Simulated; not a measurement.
# Li2Ti4O8, PBE +U: a self-consistent calculation at fixed positions

Program: an electronic-structure code (development build), plane waves with its own PAW datasets. The cell is a known structure type with other elements put in, at an estimated volume. It was generated, and needn't be a real material.

## Input

Lengths are in Å, energies in eV and positions fractional. Keys for the starting density, mixing and convergence are left out.

```yaml
crystal:
  lattice:
    - [0.0, 4.18328893, 4.18328893]
    - [4.18328893, 0.0, 4.18328893]
    - [4.18328893, 4.18328893, 0.0]
  atoms:
    - { symbol: Li, position: [0.0, 0.0, 0.0] }
    - { symbol: Li, position: [0.25, 0.25, 0.25] }
    - { symbol: Ti, position: [0.625, 0.625, 0.625], spin: 1.0 }
    - { symbol: Ti, position: [0.125, 0.625, 0.625], spin: 1.0 }
    - { symbol: Ti, position: [0.625, 0.625, 0.125], spin: 1.0 }
    - { symbol: Ti, position: [0.625, 0.125, 0.625], spin: 1.0 }
    - { symbol: O, position: [0.388, 0.388, 0.388] }
    - { symbol: O, position: [0.414, 0.862, 0.862] }
    - { symbol: O, position: [0.388, 0.388, 0.836] }
    - { symbol: O, position: [0.862, 0.414, 0.862] }
    - { symbol: O, position: [0.836, 0.388, 0.388] }
    - { symbol: O, position: [0.862, 0.862, 0.862] }
    - { symbol: O, position: [0.388, 0.836, 0.388] }
    - { symbol: O, position: [0.862, 0.862, 0.414] }
kpoints:
  mp_grid: { grid: [4, 4, 4], shift: [0.0, 0.0, 0.0] }
magnetization:
  spin_polarized: true
scf:
  occupations: { method: fermi_dirac, width: 0.0761 }
hamiltonian:
  pseudopotentials: { kind: paw }
  xc: pbe
  hubbard:
    projectors: all-electron-ortho-atomic
    sites:
      - { species: Ti, l: d, u_eff: 3.01 }
      - { species: O, l: p, u_eff: 4.65 }
basis:
  ecutwfc: 420
```

## Result

- Free energy: -14942.8619 eV per cell, -1067.3473 eV per atom (its zero depends on the PAW datasets)
- Energy extrapolated to zero smearing: -14942.8423 eV per cell
- Valence electrons: 102
- k-points at the start of the run: 36 (the crystal's symmetry wasn't imposed)
- Spin: collinear
- Total spin moment of the cell: about 2.0 μB

Electrons near each atom are the smooth valence density's integral over a sphere (radii in Å: Li 1.40, Ti 1.40, O 0.95). The spheres may overlap, only waves up to 11 Å⁻¹ are summed, and the values aren't ionic charges. The spin moments are the program's own, from other spheres that don't overlap.

| Atom | Electrons | Spin moment, μB |
|---|---|---|
| Li 1 | 3.38 | 0.00 |
| Li 2 | 3.38 | 0.00 |
| Ti 3 | 11.79 | 0.42 |
| Ti 4 | 11.78 | 0.42 |
| Ti 5 | 11.74 | 0.24 |
| Ti 6 | 11.79 | 0.42 |
| O 7 | 5.86 | -0.01 |
| O 8 | 5.86 | -0.01 |
| O 9 | 5.86 | -0.02 |
| O 10 | 5.86 | -0.01 |
| O 11 | 5.86 | -0.01 |
| O 12 | 5.86 | -0.01 |
| O 13 | 5.86 | -0.01 |
| O 14 | 5.86 | -0.02 |

Long-wave Fourier components of the smooth valence density, as its integral over the cell times exp(-iG·r), in electrons:

| h k l | d, Å | Re | Im |
|---|---|---|---|
| 0 0 1 | 4.830 | -14.7 | 14.7 |
| 0 1 0 | 4.830 | -14.6 | 14.6 |
| 1 0 0 | 4.830 | -14.6 | 14.6 |
| 1 1 1 | 4.830 | -14.6 | -14.6 |
| 0 1 -1 | 2.958 | 4.78 | 0.00 |
| 1 0 -1 | 2.958 | 4.77 | 0.00 |
| 1 1 2 | 2.958 | 4.77 | 0.00 |
| 1 2 1 | 2.958 | 4.64 | 0.00 |
| 1 -1 0 | 2.958 | 4.64 | 0.00 |
| 2 1 1 | 2.958 | 4.64 | 0.00 |
| 0 1 2 | 2.523 | 9.38 | 9.38 |
| 0 2 1 | 2.523 | 9.51 | 9.51 |
| 1 0 2 | 2.523 | 9.38 | 9.38 |
| 1 1 -1 | 2.523 | 9.38 | -9.38 |

This state isn't known to be the ground state.
